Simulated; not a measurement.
# As2NdMn2, RPBE: a self-consistent calculation at fixed positions

Program: an electronic-structure code (development build), plane waves with its own PAW datasets. The cell is a known structure type with other elements put in, then strained and with its atoms displaced. It was generated, and needn't be a real material.

## Input

Lengths are in Å, energies in eV and positions fractional. Keys for the starting density, mixing and convergence are left out.

```yaml
crystal:
  lattice:
    - [2.214902, 3.723206, -0.059344]
    - [-2.017596, 3.609292, -0.027027]
    - [-0.054464, -0.084041, 7.072265]
  atoms:
    - { symbol: As, position: [0.321509, 0.334398, 0.270499] }
    - { symbol: As, position: [0.676407, 0.671677, 0.732008] }
    - { symbol: Nd, position: [0.997673, 0.009343, 0.016253] }
    - { symbol: Mn, position: [0.315559, 0.321385, 0.614347] }
    - { symbol: Mn, position: [0.695968, 0.684754, 0.375278] }
kpoints:
  mp_grid: { grid: [5, 5, 3], shift: [0.0, 0.5, 0.0] }
magnetization:
  spin_polarized: false
scf:
  occupations: { method: fermi_dirac }
  lower_state_search: "off"
hamiltonian:
  pseudopotentials: { kind: paw }
  xc: rpbe
basis:
  ecutwfc: 420
```

## Result

- Free energy: -24871.5124 eV per cell, -4974.3025 eV per atom (its zero depends on the PAW datasets)
- Energy extrapolated to zero smearing: -24871.0861 eV per cell
- Valence electrons: 74
- k-points at the start of the run: 38
- Spin: not polarised

Electrons near each atom are the smooth valence density's integral over a sphere (radii in Å: As 1.40, Nd 1.40, Mn 1.40). The spheres may overlap, only waves up to 11 Å⁻¹ are summed, and the values aren't ionic charges.

| Atom | Electrons |
|---|---|
| As 1 | 14.28 |
| As 2 | 14.16 |
| Nd 3 | 11.48 |
| Mn 4 | 14.33 |
| Mn 5 | 14.35 |

Long-wave Fourier components of the smooth valence density, as its integral over the cell times exp(-iG·r), in electrons:

| h k l | d, Å | Re | Im |
|---|---|---|---|
| 0 0 1 | 7.070 | -11.8 | -1.86 |
| 1 0 0 | 3.749 | -10.3 | 0.38 |
| 1 1 0 | 3.662 | -20.8 | 0.69 |
| 0 1 0 | 3.579 | -12.5 | -0.07 |
| 0 0 2 | 3.535 | -12.3 | -1.18 |
| 1 0 -1 | 3.346 | 19.5 | 1.73 |
| 1 1 -1 | 3.282 | 13.1 | -1.44 |
| 1 0 1 | 3.279 | 9.10 | -0.68 |
| 1 1 1 | 3.221 | 25.9 | -1.42 |
| 0 1 1 | 3.195 | 9.96 | -0.40 |
| 0 1 -1 | 3.192 | 19.4 | 0.45 |
| 1 0 -2 | 2.604 | 26.0 | -0.47 |
| 1 1 -2 | 2.573 | 4.52 | 2.62 |
| 1 0 2 | 2.541 | -1.07 | -1.60 |

This state isn't known to be the ground state.
